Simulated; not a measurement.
# Y2Ir4, r2SCAN +U: a self-consistent calculation at fixed positions

Program: an electronic-structure code (development build), plane waves with its own PAW datasets. The cell matches entry 2310885 of the Crystallography Open Database, at 0.986 times its volume per atom.

## Input

Lengths are in Å, energies in eV and positions fractional. Keys for the starting density, mixing and convergence are left out.

```yaml
crystal:
  lattice:
    - [0.0, 3.73255987, 3.73255987]
    - [3.73255987, 0.0, 3.73255987]
    - [3.73255987, 3.73255987, 0.0]
  atoms:
    - { symbol: "Y", position: [0.0, 0.0, 0.0] }
    - { symbol: "Y", position: [0.25, 0.25, 0.25] }
    - { symbol: Ir, position: [0.625, 0.625, 0.625] }
    - { symbol: Ir, position: [0.125, 0.625, 0.625] }
    - { symbol: Ir, position: [0.625, 0.625, 0.125] }
    - { symbol: Ir, position: [0.625, 0.125, 0.625] }
kpoints:
  mp_grid: { grid: [4, 4, 4], shift: [0.0, 0.0, 0.0] }
magnetization:
  spin_polarized: false
scf:
  occupations: { method: cold, width: 0.0281 }
  lower_state_search: "off"
hamiltonian:
  pseudopotentials: { kind: paw }
  xc: r2scan
  hubbard: { projectors: atomic, sites: [{ species: Ir, l: d, u_eff: 1.57 }] }
basis:
  ecutwfc: 500
```

## Result

- Free energy: -55516.0584 eV per cell, -9252.6764 eV per atom (its zero depends on the PAW datasets)
- Energy extrapolated to zero smearing: -55516.0578 eV per cell
- Valence electrons: 90
- k-points at the start of the run: 8
- Spin: not polarised

Electrons near each atom are the smooth valence density's integral over a sphere (radii in Å: Y 1.40, Ir 1.40). The spheres may overlap, only waves up to 11 Å⁻¹ are summed, and the values aren't ionic charges.

| Atom | Electrons |
|---|---|
| Y 1 | 8.97 |
| Y 2 | 8.97 |
| Ir 3 | 16.31 |
| Ir 4 | 16.31 |
| Ir 5 | 16.31 |
| Ir 6 | 16.31 |

Eigenvalues of the Hubbard occupation matrices (for one spin):

- Ir 3 5d: 0.84 0.84 0.88 0.91 0.91
- Ir 4 5d: 0.84 0.84 0.88 0.91 0.91
- Ir 5 5d: 0.84 0.84 0.88 0.91 0.91
- Ir 6 5d: 0.84 0.84 0.88 0.91 0.91

Long-wave Fourier components of the smooth valence density, as its integral over the cell times exp(-iG·r), in electrons:

| h k l | d, Å | Re | Im |
|---|---|---|---|
| 0 0 1 | 4.310 | -11.1 | 11.1 |
| 0 1 0 | 4.310 | -11.1 | 11.1 |
| 1 0 0 | 4.310 | -11.1 | 11.1 |
| 1 1 1 | 4.310 | -11.1 | -11.1 |
| 0 1 -1 | 2.639 | 8.72 | 0.00 |
| 1 0 -1 | 2.639 | 8.72 | 0.00 |
| 1 1 2 | 2.639 | 8.72 | 0.00 |
| 1 2 1 | 2.639 | 8.72 | 0.00 |
| 1 -1 0 | 2.639 | 8.72 | 0.00 |
| 2 1 1 | 2.639 | 8.72 | 0.00 |
| 0 1 2 | 2.251 | 13.4 | 13.4 |
| 0 2 1 | 2.251 | 13.4 | 13.4 |
| 1 0 2 | 2.251 | 13.4 | 13.4 |
| 1 1 -1 | 2.251 | 13.4 | -13.4 |

This state isn't known to be the ground state.
